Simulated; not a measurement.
# SeBi2O2, a composed functional: a self-consistent calculation at fixed positions

Program: an electronic-structure code (development build), plane waves with its own PAW datasets. The cell is strained, with displaced atoms. It was generated, and needn't be a real material.

## Input

Lengths are in Å, energies in eV and positions fractional. Keys for the starting density, mixing and convergence are left out.

```yaml
crystal:
  lattice:
    - [0.012135, 3.942226, -0.078467]
    - [3.771587, 0.012135, -0.039515]
    - [1.953876, 2.100326, -6.065357]
  atoms:
    - { symbol: Se, position: [0.950202, 0.93851, 0.999779] }
    - { symbol: Bi, position: [0.407379, 0.352753, 0.303198] }
    - { symbol: Bi, position: [0.593413, 0.62307, 0.720396] }
    - { symbol: O, position: [0.53001, 0.997032, 0.012309] }
    - { symbol: O, position: [0.973331, 0.489041, 0.993844] }
kpoints:
  mp_grid: { grid: [3, 3, 2], shift: [0, 0, 0] }
magnetization:
  spin_polarized: false
scf:
  occupations: { method: gaussian, width: 0.2717 }
hamiltonian:
  pseudopotentials: { kind: paw }
  xc:
    exchange: hjs_pbesol
    correlation: pbesol
    exx: { coeff: 0.211, omega: 0.268 }
basis:
  ecutwfc: 420
```

## Result

The hybrid ran on the mesh above. Its free energy and density were then corrected to a 5×5×3 mesh, by adding the change that a PBEsol run showed between the two meshes.

- Free energy: -31111.0189 eV per cell, -6222.2038 eV per atom (its zero depends on the PAW datasets)
- Valence electrons: 58
- k-points at the start of the run: 10
- Spin: not polarised

Electrons near each atom are the smooth valence density's integral over a sphere (radii in Å: Se 1.40, Bi 1.40, O 0.95). The spheres may overlap, only waves up to 11 Å⁻¹ are summed, and the values aren't ionic charges.

| Atom | Electrons |
|---|---|
| Se 1 | 16.70 |
| Bi 2 | 12.67 |
| Bi 3 | 12.65 |
| O 4 | 5.88 |
| O 5 | 5.88 |

Long-wave Fourier components of the smooth valence density, as the integral over the cell of the density times exp(-iG·r), in electrons:

| h k l | d, Å | Re | Im |
|---|---|---|---|
| 0 0 1 | 6.002 | 18.8 | 0.26 |
| 1 0 1 | 3.789 | 5.63 | 6.46 |
| 1 0 0 | 3.699 | -4.27 | 5.40 |
| 0 1 1 | 3.619 | 0.83 | 3.66 |
| 0 1 0 | 3.577 | -1.06 | 3.26 |
| 0 0 2 | 3.001 | 5.94 | 1.68 |
| 1 0 2 | 2.866 | 24.6 | 3.43 |
| 0 1 2 | 2.773 | 22.9 | 1.65 |
| 1 0 -1 | 2.752 | 20.3 | 4.80 |
| 1 1 1 | 2.732 | 12.8 | 6.33 |
| 1 -1 0 | 2.716 | 15.4 | -1.43 |
| 0 1 -1 | 2.716 | 21.6 | 5.85 |
| 1 1 2 | 2.528 | -7.72 | 6.74 |
| 1 -1 1 | 2.487 | -4.16 | 0.76 |

This state isn't known to be the ground state.
